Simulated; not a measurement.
# DyCl2, PBE +U with spin-orbit coupling: a self-consistent calculation at fixed positions

Program: an electronic-structure code (development build), plane waves with its own PAW datasets. The cell is a known structure type with other elements put in, at an estimated volume. It was generated, and needn't be a real material.

## Input

Lengths are in Å, energies in eV and positions fractional. Keys for the starting density, mixing and convergence are left out.

```yaml
crystal:
  lattice:
    - [0.0, 3.33867653, 3.33867653]
    - [3.33867653, 0.0, 3.33867653]
    - [3.33867653, 3.33867653, 0.0]
  atoms:
    - { symbol: Dy, position: [0.0, 0.0, 0.0] }
    - { symbol: Cl, position: [0.25, 0.25, 0.25] }
    - { symbol: Cl, position: [0.75, 0.75, 0.75] }
kpoints:
  mp_grid: { grid: [5, 5, 5], shift: [0.0, 0.0, 0.0] }
magnetization:
  noncollinear: true
  spin_orbit: true
scf:
  occupations: { method: fermi_dirac, width: 0.0186 }
hamiltonian:
  pseudopotentials: { kind: paw_fr }
  xc: pbe
  hubbard:
    projectors: all-electron-ortho-atomic
    sites: [{ species: Dy, l: f, u_eff: 3.45 }]
basis:
  ecutwfc: 420
```

## Result

- Free energy: -12779.9057 eV per cell, -4259.9686 eV per atom (its zero depends on the PAW datasets)
- Energy extrapolated to zero smearing: -12779.9057 eV per cell
- Valence electrons: 34
- k-points at the start of the run: 10
- Spin: spinor wavefunctions, with every site's spin moment under 0.01 μB

Electrons near each atom are the smooth valence density's integral over a sphere (radii in Å: Dy 1.40, Cl 1.28). The spheres may overlap, only waves up to 11 Å⁻¹ are summed, and the values aren't ionic charges.

| Atom | Electrons |
|---|---|
| Dy 1 | 17.91 |
| Cl 2 | 6.29 |
| Cl 3 | 6.29 |

Eigenvalues of the Hubbard occupation matrices (spin and orbital together):

- Dy 1 4f: 0.00 0.00 0.01 0.01 1.00 1.00 1.00 1.00 1.00 1.00 1.00 1.00 1.00 1.00

Long-wave Fourier components of the smooth valence density, as the integral over the cell of the density times exp(-iG·r), in electrons:

| h k l | d, Å | Re | Im |
|---|---|---|---|
| 0 1 0 | 3.855 | 14.8 | 0.00 |
| 1 0 0 | 3.855 | 14.8 | 0.00 |
| 1 1 1 | 3.855 | 14.8 | 0.00 |
| 0 0 1 | 3.855 | 14.8 | 0.00 |
| 1 1 0 | 3.339 | 5.54 | 0.00 |
| 0 1 1 | 3.339 | 5.54 | 0.00 |
| 1 0 1 | 3.339 | 5.54 | 0.00 |
| 1 -1 0 | 2.361 | 15.1 | 0.00 |
| 0 1 -1 | 2.361 | 15.1 | 0.00 |
| 1 0 -1 | 2.361 | 15.1 | 0.00 |
| 1 2 1 | 2.361 | 15.1 | 0.00 |
| 2 1 1 | 2.361 | 15.1 | 0.00 |
| 1 1 2 | 2.361 | 15.1 | 0.00 |
| 0 2 1 | 2.013 | 8.89 | 0.00 |

A later search on this cell and these settings reached a state 922 meV per atom lower, so the state above isn't the ground state. An open f shell has many self-consistent states, and a run often ends in a higher one.
